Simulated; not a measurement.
# Bi2K2F12, r2SCAN: a self-consistent calculation at fixed positions

Program: an electronic-structure code (development build), plane waves with its own PAW datasets. The cell is strained, with displaced atoms. It was generated, and needn't be a real material.

## Input

Lengths are in Å, energies in eV and positions fractional. Keys for the starting density, mixing and convergence are left out.

```yaml
crystal:
  lattice:
    - [5.223035, 0.007349, -0.00906]
    - [0.007349, 5.247259, -0.003852]
    - [-0.017385, -0.007391, 10.068042]
  atoms:
    - { symbol: Bi, position: [0.012943, 0.017469, 0.234228] }
    - { symbol: Bi, position: [0.994058, 0.9664, 0.746057] }
    - { symbol: K, position: [0.507845, 0.497828, 0.993784] }
    - { symbol: K, position: [0.49399, 0.49313, 0.492097] }
    - { symbol: F, position: [0.275702, 0.707484, 0.27019] }
    - { symbol: F, position: [0.711319, 0.706094, 0.754648] }
    - { symbol: F, position: [0.689179, 0.321031, 0.246008] }
    - { symbol: F, position: [0.248605, 0.265506, 0.755025] }
    - { symbol: F, position: [0.335786, 0.102818, 0.104028] }
    - { symbol: F, position: [0.138653, 0.723392, 0.891219] }
    - { symbol: F, position: [0.742476, 0.886862, 0.123665] }
    - { symbol: F, position: [0.891018, 0.242068, 0.897904] }
    - { symbol: F, position: [0.702151, 0.117453, 0.61569] }
    - { symbol: F, position: [0.905962, 0.726633, 0.380467] }
    - { symbol: F, position: [0.303638, 0.838413, 0.608645] }
    - { symbol: F, position: [0.128391, 0.282246, 0.394213] }
kpoints:
  mp_grid: { grid: [4, 4, 2], shift: [0.0, 0.0, 0.5] }
magnetization:
  spin_polarized: false
scf:
  occupations: { method: fermi_dirac, width: 0.0733 }
  lower_state_search: "off"
hamiltonian:
  pseudopotentials: { kind: paw }
  xc: r2scan
basis:
  ecutwfc: 500
```

## Result

- Free energy: -37622.7344 eV per cell, -2351.4209 eV per atom (its zero depends on the PAW datasets)
- Energy extrapolated to zero smearing: -37622.7300 eV per cell
- Valence electrons: 132
- k-points at the start of the run: 16
- Spin: not polarised

Electrons near each atom are the smooth valence density's integral over a sphere (radii in Å: Bi 1.40, K 1.40, F 0.96). The spheres may overlap, only waves up to 11 Å⁻¹ are summed, and the values aren't ionic charges.

| Atom | Electrons |
|---|---|
| Bi 1 | 12.68 |
| Bi 2 | 12.73 |
| K 3 | 7.84 |
| K 4 | 7.87 |
| F 5 | 6.65 |
| F 6 | 6.68 |
| F 7 | 6.60 |
| F 8 | 6.66 |
| F 9 | 6.63 |
| F 10 | 6.68 |
| F 11 | 6.73 |
| F 12 | 6.66 |
| F 13 | 6.64 |
| F 14 | 6.64 |
| F 15 | 6.63 |
| F 16 | 6.62 |

Long-wave Fourier components of the smooth valence density, as its integral over the cell times exp(-iG·r), in electrons:

| h k l | d, Å | Re | Im |
|---|---|---|---|
| 0 0 1 | 10.068 | 0.95 | -0.59 |
| 0 1 0 | 5.247 | 16.5 | 2.34 |
| 1 0 0 | 5.223 | 14.8 | -1.95 |
| 0 0 2 | 5.034 | -24.8 | 0.56 |
| 0 1 -1 | 4.656 | 5.78 | -3.77 |
| 0 1 1 | 4.650 | 0.86 | -0.21 |
| 1 0 -1 | 4.643 | 1.11 | 1.27 |
| 1 0 1 | 4.630 | 0.60 | 3.11 |
| 1 1 0 | 3.707 | 26.1 | 2.74 |
| 1 -1 0 | 3.697 | 23.0 | -1.50 |
| 0 1 -2 | 3.635 | -20.4 | 19.9 |
| 1 0 -2 | 3.631 | -27.5 | -22.3 |
| 0 1 2 | 3.630 | -21.7 | -26.0 |
| 1 0 2 | 3.618 | -18.5 | 19.1 |

This state isn't known to be the ground state.
